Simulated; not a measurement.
# Cs2Mo2Bi2Se6, r2SCAN: a self-consistent calculation at fixed positions

Program: an electronic-structure code (development build), plane waves with its own PAW datasets. The cell is a known structure type with other elements put in, at an estimated volume. It was generated, and needn't be a real material.

## Input

Lengths are in Å, energies in eV and positions fractional. Keys for the starting density, mixing and convergence are left out.

```yaml
crystal:
  lattice:
    - [4.185638, 0.0, 0.0]
    - [2.092819, -7.737933, 0.0]
    - [0.0, 0.0, -10.860787]
  atoms:
    - { symbol: Cs, position: [0.74314, 0.51372, 0.75] }
    - { symbol: Cs, position: [0.25686, 0.48628, 0.25] }
    - { symbol: Mo, position: [0.0, 0.0, 0.0] }
    - { symbol: Mo, position: [0.0, 0.0, 0.5] }
    - { symbol: Bi, position: [0.45454, 0.09092, 0.75] }
    - { symbol: Bi, position: [0.54546, 0.90908, 0.25] }
    - { symbol: Se, position: [0.37724, 0.24552, 0.95436] }
    - { symbol: Se, position: [0.62276, 0.75448, 0.45436] }
    - { symbol: Se, position: [0.62276, 0.75448, 0.04564] }
    - { symbol: Se, position: [0.37724, 0.24552, 0.54564] }
    - { symbol: Se, position: [0.06078, 0.87844, 0.75] }
    - { symbol: Se, position: [0.93922, 0.12156, 0.25] }
kpoints:
  mp_grid: { grid: [5, 3, 2], shift: [0.5, 0.0, 0.0] }
magnetization:
  spin_polarized: false
scf:
  occupations: { method: fermi_dirac }
  lower_state_search: "off"
hamiltonian:
  pseudopotentials: { kind: paw }
  xc: r2scan
total_charge: 2
basis:
  ecutwfc: 500
```

## Result

- Free energy: -79016.1355 eV per cell, -6584.6780 eV per atom (its zero depends on the PAW datasets)
- Energy extrapolated to zero smearing: -79015.9180 eV per cell
- Valence electrons: 170
- k-points at the start of the run: 16
- Spin: not polarised

Electrons near each atom are the smooth valence density's integral over a sphere (radii in Å: Cs 1.40, Mo 1.40, Bi 1.40, Se 1.40). The spheres may overlap, only waves up to 11 Å⁻¹ are summed, and the values aren't ionic charges.

| Atom | Electrons |
|---|---|
| Cs 1 | 6.65 |
| Cs 2 | 6.65 |
| Mo 3 | 12.09 |
| Mo 4 | 12.09 |
| Bi 5 | 12.93 |
| Bi 6 | 12.93 |
| Se 7 | 15.00 |
| Se 8 | 15.00 |
| Se 9 | 15.00 |
| Se 10 | 15.00 |
| Se 11 | 15.04 |
| Se 12 | 15.04 |

Long-wave Fourier components of the smooth valence density, as its integral over the cell times exp(-iG·r), in electrons:

| h k l | d, Å | Re | Im |
|---|---|---|---|
| 0 1 0 | 7.738 | 56.0 | 0.00 |
| 0 1 1 | 6.302 | 8.76 | 0.00 |
| 0 1 -1 | 6.302 | -8.76 | 0.00 |
| 0 0 2 | 5.430 | 6.08 | 0.00 |
| 0 1 2 | 4.445 | -4.87 | 0.00 |
| 0 1 -2 | 4.445 | -4.87 | 0.00 |
| 1 0 0 | 4.040 | -13.2 | 0.00 |
| 1 1 0 | 4.040 | -13.2 | 0.00 |
| 0 2 0 | 3.869 | -12.9 | 0.00 |
| 1 0 1 | 3.787 | 15.8 | 0.00 |
| 1 0 -1 | 3.787 | -15.8 | 0.00 |
| 1 1 1 | 3.787 | -15.8 | 0.00 |
| 1 1 -1 | 3.787 | 15.8 | 0.00 |
| 0 2 1 | 3.645 | -5.03 | 0.00 |

This state isn't known to be the ground state.
